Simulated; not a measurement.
# Cs4Sn2As4, a composed functional: a self-consistent calculation at fixed positions

Program: an electronic-structure code (development build), plane waves with its own PAW datasets. The cell is strained, with displaced atoms. It was generated, and needn't be a real material.

## Input

Lengths are in Å, energies in eV and positions fractional. Keys for the starting density, mixing and convergence are left out.

```yaml
crystal:
  lattice:
    - [0.081347, -0.019958, 6.879244]
    - [7.133708, -3.703092, 3.53646]
    - [7.07538, 3.746722, -3.364981]
  atoms:
    - { symbol: Cs, position: [0.356479, 0.020673, 0.702463] }
    - { symbol: Cs, position: [0.656521, 0.966813, 0.314108] }
    - { symbol: Cs, position: [0.149739, 0.707766, 0.996118] }
    - { symbol: Cs, position: [0.855011, 0.304077, 0.99419] }
    - { symbol: Sn, position: [0.28983, 0.488049, 0.516836] }
    - { symbol: Sn, position: [0.754567, 0.508335, 0.493436] }
    - { symbol: As, position: [0.320997, 0.772274, 0.417489] }
    - { symbol: As, position: [0.673039, 0.224809, 0.585096] }
    - { symbol: As, position: [0.170532, 0.427688, 0.762945] }
    - { symbol: As, position: [0.824674, 0.577827, 0.223052] }
kpoints:
  mp_grid: { grid: [4, 3, 3], shift: [0.5, 0.0, 0.0] }
magnetization:
  spin_polarized: false
scf:
  occupations: { method: fermi_dirac }
  lower_state_search: "off"
hamiltonian:
  pseudopotentials: { kind: paw }
  xc: { exchange: r2scan, correlation: pbe }
basis:
  ecutwfc: 500
```

## Result

- Free energy: -54279.7089 eV per cell, -5427.9709 eV per atom (its zero depends on the PAW datasets)
- Energy extrapolated to zero smearing: -54279.7089 eV per cell
- Valence electrons: 124
- k-points at the start of the run: 18
- Spin: not polarised

Electrons near each atom are the smooth valence density's integral over a sphere (radii in Å: Cs 1.40, Sn 1.40, As 1.40). The spheres may overlap, only waves up to 11 Å⁻¹ are summed, and the values aren't ionic charges.

| Atom | Electrons |
|---|---|
| Cs 1 | 6.72 |
| Cs 2 | 6.72 |
| Cs 3 | 6.71 |
| Cs 4 | 6.71 |
| Sn 5 | 12.47 |
| Sn 6 | 12.40 |
| As 7 | 14.23 |
| As 8 | 14.27 |
| As 9 | 14.23 |
| As 10 | 14.15 |

Long-wave Fourier components of the smooth valence density, as its integral over the cell times exp(-iG·r), in electrons:

| h k l | d, Å | Re | Im |
|---|---|---|---|
| 0 1 1 | 7.103 | 37.9 | -0.15 |
| 0 0 1 | 6.601 | -35.7 | 1.77 |
| 0 1 0 | 6.567 | -35.3 | 0.88 |
| 1 1 0 | 6.249 | -0.69 | 0.12 |
| 1 0 -1 | 6.133 | 1.95 | 0.72 |
| 1 1 -1 | 5.062 | 3.92 | -1.82 |
| 1 0 0 | 5.032 | -1.81 | 0.49 |
| 1 1 1 | 4.149 | -28.5 | -1.36 |
| 1 2 0 | 4.149 | 24.0 | 0.64 |
| 1 0 -2 | 4.097 | -24.4 | 0.40 |
| 1 -1 -1 | 4.065 | 22.4 | 0.54 |
| 0 1 2 | 4.005 | -25.7 | 3.28 |
| 0 2 1 | 3.982 | -21.5 | 0.60 |
| 1 2 1 | 3.945 | 0.68 | 0.26 |

This state isn't known to be the ground state.
